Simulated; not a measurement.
# Co2B10V2W2, r2SCAN: a self-consistent calculation at fixed positions

Program: an electronic-structure code (development build), plane waves with its own PAW datasets. The cell is a stack of two films. It was generated, and needn't be a real material.

## Input

Lengths are in Å, energies in eV and positions fractional. Keys for the starting density, mixing and convergence are left out.

```yaml
crystal:
  lattice:
    - [2.993293, -0.043227, 0.053261]
    - [-0.043442, 2.995154, 0.039808]
    - [0.264769, 0.196915, 15.307547]
  atoms:
    - { symbol: Co, position: [0.213818, 0.604803, 0.213067] }
    - { symbol: Co, position: [0.71337, 0.076307, 0.105197] }
    - { symbol: B, position: [0.220137, 0.097613, 0.270936] }
    - { symbol: B, position: [0.678798, 0.613847, 0.049181] }
    - { symbol: V, position: [0.216584, 0.633239, 0.533058] }
    - { symbol: V, position: [0.700102, 0.61629, 0.367878] }
    - { symbol: B, position: [0.197854, 0.601169, 0.066296] }
    - { symbol: B, position: [0.69158, 0.106529, 0.248098] }
    - { symbol: B, position: [0.184199, 0.100703, 0.423046] }
    - { symbol: B, position: [0.700259, 0.09787, 0.482705] }
    - { symbol: W, position: [0.55962, 0.563536, 0.70769] }
    - { symbol: W, position: [0.551364, 0.050824, 0.879329] }
    - { symbol: B, position: [0.027433, 0.084282, 0.644026] }
    - { symbol: B, position: [0.030369, 0.574908, 0.81827] }
    - { symbol: B, position: [0.040342, 0.063634, 0.760729] }
    - { symbol: B, position: [0.05888, 0.560607, 0.937879] }
kpoints:
  mp_grid: { grid: [6, 6, 2], shift: [0.5, 0.5, 0.0] }
magnetization:
  spin_polarized: false
scf:
  occupations: { method: fermi_dirac }
  lower_state_search: "off"
hamiltonian:
  pseudopotentials: { kind: paw }
  xc: r2scan
basis:
  ecutwfc: 500
```

## Result

- Free energy: -38455.5328 eV per cell, -2403.4708 eV per atom (its zero depends on the PAW datasets)
- Energy extrapolated to zero smearing: -38455.4370 eV per cell
- Valence electrons: 118
- k-points at the start of the run: 36
- Spin: not polarised

Electrons near each atom are the smooth valence density's integral over a sphere (radii in Å: Co 1.39, B 1.15, V 1.40, W 1.40). The spheres may overlap, only waves up to 11 Å⁻¹ are summed, and the values aren't ionic charges.

| Atom | Electrons |
|---|---|
| Co 1 | 18.00 |
| Co 2 | 17.96 |
| B 3 | 4.37 |
| B 4 | 4.45 |
| V 5 | 12.67 |
| V 6 | 12.61 |
| B 7 | 3.67 |
| B 8 | 3.75 |
| B 9 | 3.36 |
| B 10 | 3.35 |
| W 11 | 13.12 |
| W 12 | 12.98 |
| B 13 | 3.15 |
| B 14 | 3.77 |
| B 15 | 3.81 |
| B 16 | 3.17 |

Long-wave Fourier components of the smooth valence density, as its integral over the cell times exp(-iG·r), in electrons:

| h k l | d, Å | Re | Im |
|---|---|---|---|
| 0 0 1 | 15.296 | 4.25 | -11.5 |
| 0 0 2 | 7.648 | -10.9 | -8.12 |
| 0 0 3 | 5.099 | -14.4 | -4.21 |
| 0 0 4 | 3.824 | -6.69 | 3.01 |
| 0 0 5 | 3.059 | -14.2 | 1.84 |
| 0 1 0 | 2.993 | -7.98 | 12.6 |
| 1 0 0 | 2.991 | -9.61 | 3.40 |
| 1 0 1 | 2.955 | -4.90 | 4.11 |
| 0 1 1 | 2.953 | 20.5 | -7.56 |
| 0 1 -1 | 2.923 | 11.7 | -13.5 |
| 1 0 -1 | 2.916 | -3.15 | 15.7 |
| 1 0 2 | 2.820 | -1.91 | 1.01 |
| 0 1 2 | 2.813 | 8.49 | -3.60 |
| 0 1 -2 | 2.762 | 10.2 | -2.99 |

This state isn't known to be the ground state.
